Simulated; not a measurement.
# Hg2La2Cs2Se6, PBEsol with spin-orbit coupling: a self-consistent calculation at fixed positions

Program: an electronic-structure code (development build), plane waves with its own PAW datasets. The cell matches entry 4313796 of the Crystallography Open Database, at 0.985 times its volume per atom.

## Input

Lengths are in Å, energies in eV and positions fractional. Keys for the starting density, mixing and convergence are left out.

```yaml
crystal:
  lattice:
    - [4.378109, 0.0, 0.0]
    - [2.189055, -7.824469, 0.0]
    - [0.0, 0.0, -11.347941]
  atoms:
    - { symbol: Hg, position: [0.45581, 0.08838, 0.75] }
    - { symbol: Hg, position: [0.54419, 0.91162, 0.25] }
    - { symbol: La, position: [0.0, 0.0, 0.0] }
    - { symbol: La, position: [0.0, 0.0, 0.5] }
    - { symbol: Cs, position: [0.74254, 0.51492, 0.75] }
    - { symbol: Cs, position: [0.25746, 0.48508, 0.25] }
    - { symbol: Se, position: [0.37349, 0.25302, 0.9474] }
    - { symbol: Se, position: [0.62651, 0.74698, 0.4474] }
    - { symbol: Se, position: [0.62651, 0.74698, 0.0526] }
    - { symbol: Se, position: [0.37349, 0.25302, 0.5526] }
    - { symbol: Se, position: [0.06187, 0.87626, 0.75] }
    - { symbol: Se, position: [0.93813, 0.12374, 0.25] }
kpoints:
  mp_grid: { grid: [4, 3, 2], shift: [0.0, 0.0, 0.5] }
magnetization:
  noncollinear: true
  spin_orbit: true
scf:
  occupations: { method: fermi_dirac }
hamiltonian:
  pseudopotentials: { kind: paw_fr }
  xc: pbesol
basis:
  ecutwfc: 420
```

## Result

- Free energy: -83490.5093 eV per cell, -6957.5424 eV per atom (its zero depends on the PAW datasets)
- Energy extrapolated to zero smearing: -83490.5093 eV per cell
- Valence electrons: 176
- k-points at the start of the run: 7
- Spin: spinor wavefunctions, with every site's spin moment under 0.01 μB

Electrons near each atom are the smooth valence density's integral over a sphere (radii in Å: Hg 1.40, La 1.40, Cs 1.40, Se 1.40). The spheres may overlap, only waves up to 11 Å⁻¹ are summed, and the values aren't ionic charges.

| Atom | Electrons |
|---|---|
| Hg 1 | 18.66 |
| Hg 2 | 18.66 |
| La 3 | 8.19 |
| La 4 | 8.19 |
| Cs 5 | 6.68 |
| Cs 6 | 6.68 |
| Se 7 | 15.06 |
| Se 8 | 15.06 |
| Se 9 | 15.06 |
| Se 10 | 15.06 |
| Se 11 | 15.07 |
| Se 12 | 15.07 |

Long-wave Fourier components of the smooth valence density, as its integral over the cell times exp(-iG·r), in electrons:

| h k l | d, Å | Re | Im |
|---|---|---|---|
| 0 1 0 | 7.824 | 55.2 | 0.00 |
| 0 1 1 | 6.442 | 16.0 | 0.00 |
| 0 1 -1 | 6.442 | -16.0 | 0.00 |
| 0 0 2 | 5.674 | -14.7 | 0.00 |
| 0 1 2 | 4.593 | -23.0 | 0.00 |
| 0 1 -2 | 4.593 | -23.0 | 0.00 |
| 1 0 0 | 4.216 | -30.2 | 0.00 |
| 1 1 0 | 4.216 | -30.2 | 0.00 |
| 1 0 1 | 3.952 | 20.4 | 0.00 |
| 1 0 -1 | 3.952 | -20.4 | 0.00 |
| 1 1 1 | 3.952 | -20.4 | 0.00 |
| 1 1 -1 | 3.952 | 20.4 | 0.00 |
| 0 2 0 | 3.912 | -16.4 | 0.00 |
| 0 2 1 | 3.699 | 2.14 | 0.00 |

This state isn't known to be the ground state.
